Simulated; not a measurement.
# C4B4Tb2, PBE: a self-consistent calculation at fixed positions

Program: an electronic-structure code (development build), plane waves with its own PAW datasets. The cell matches entry 1526163 of the Crystallography Open Database, at 1.043 times its volume per atom.

## Input

Lengths are in Å, energies in eV and positions fractional. Keys for the starting density, mixing and convergence are left out.

```yaml
crystal:
  lattice:
    - [5.430911, 0.0, 0.0]
    - [0.0, 5.430911, 0.0]
    - [0.0, 0.0, 3.639674]
  atoms:
    - { symbol: C, position: [0.1626, 0.6626, 0.5] }
    - { symbol: C, position: [0.3374, 0.1626, 0.5] }
    - { symbol: C, position: [0.8374, 0.3374, 0.5] }
    - { symbol: C, position: [0.6626, 0.8374, 0.5] }
    - { symbol: B, position: [0.3622, 0.8622, 0.5] }
    - { symbol: B, position: [0.1378, 0.3622, 0.5] }
    - { symbol: B, position: [0.6378, 0.1378, 0.5] }
    - { symbol: B, position: [0.8622, 0.6378, 0.5] }
    - { symbol: Tb, position: [0.0, 0.0, 0.0] }
    - { symbol: Tb, position: [0.5, 0.5, 0.0] }
kpoints:
  mp_grid: { grid: [4, 4, 5], shift: [0.0, 0.0, 0.5] }
magnetization:
  spin_polarized: false
scf:
  occupations: { method: fermi_dirac }
  lower_state_search: "off"
hamiltonian:
  pseudopotentials: { kind: paw }
  xc: pbe
basis:
  ecutwfc: 420
```

## Result

- Free energy: -21509.2660 eV per cell, -2150.9266 eV per atom (its zero depends on the PAW datasets)
- Energy extrapolated to zero smearing: -21508.4909 eV per cell
- Valence electrons: 66
- k-points at the start of the run: 18
- Spin: not polarised

Electrons near each atom are the smooth valence density's integral over a sphere (radii in Å: C 1.06, B 1.15, Tb 1.40). The spheres may overlap, only waves up to 11 Å⁻¹ are summed, and the values aren't ionic charges.

| Atom | Electrons |
|---|---|
| C 1 | 4.23 |
| C 2 | 4.23 |
| C 3 | 4.23 |
| C 4 | 4.23 |
| B 5 | 3.67 |
| B 6 | 3.67 |
| B 7 | 3.67 |
| B 8 | 3.67 |
| Tb 9 | 16.94 |
| Tb 10 | 16.94 |

Long-wave Fourier components of the smooth valence density, as its integral over the cell times exp(-iG·r), in electrons:

| h k l | d, Å | Re | Im |
|---|---|---|---|
| 1 1 0 | 3.840 | 21.1 | 0.00 |
| 1 -1 0 | 3.840 | 21.1 | 0.00 |
| 0 0 1 | 3.640 | 8.16 | 0.00 |
| 0 2 0 | 2.716 | 16.6 | 0.00 |
| 2 0 0 | 2.716 | 16.6 | 0.00 |
| 1 1 1 | 2.642 | 25.1 | 0.00 |
| 1 1 -1 | 2.642 | 25.1 | 0.00 |
| 1 -1 1 | 2.642 | 25.1 | 0.00 |
| 1 -1 -1 | 2.642 | 25.1 | 0.00 |
| 1 2 0 | 2.429 | -2.88 | 0.00 |
| 1 -2 0 | 2.429 | 2.88 | 0.00 |
| 2 1 0 | 2.429 | 2.88 | 0.00 |
| 2 -1 0 | 2.429 | -2.88 | 0.00 |
| 0 2 1 | 2.176 | 20.5 | 0.00 |

This state isn't known to be the ground state.
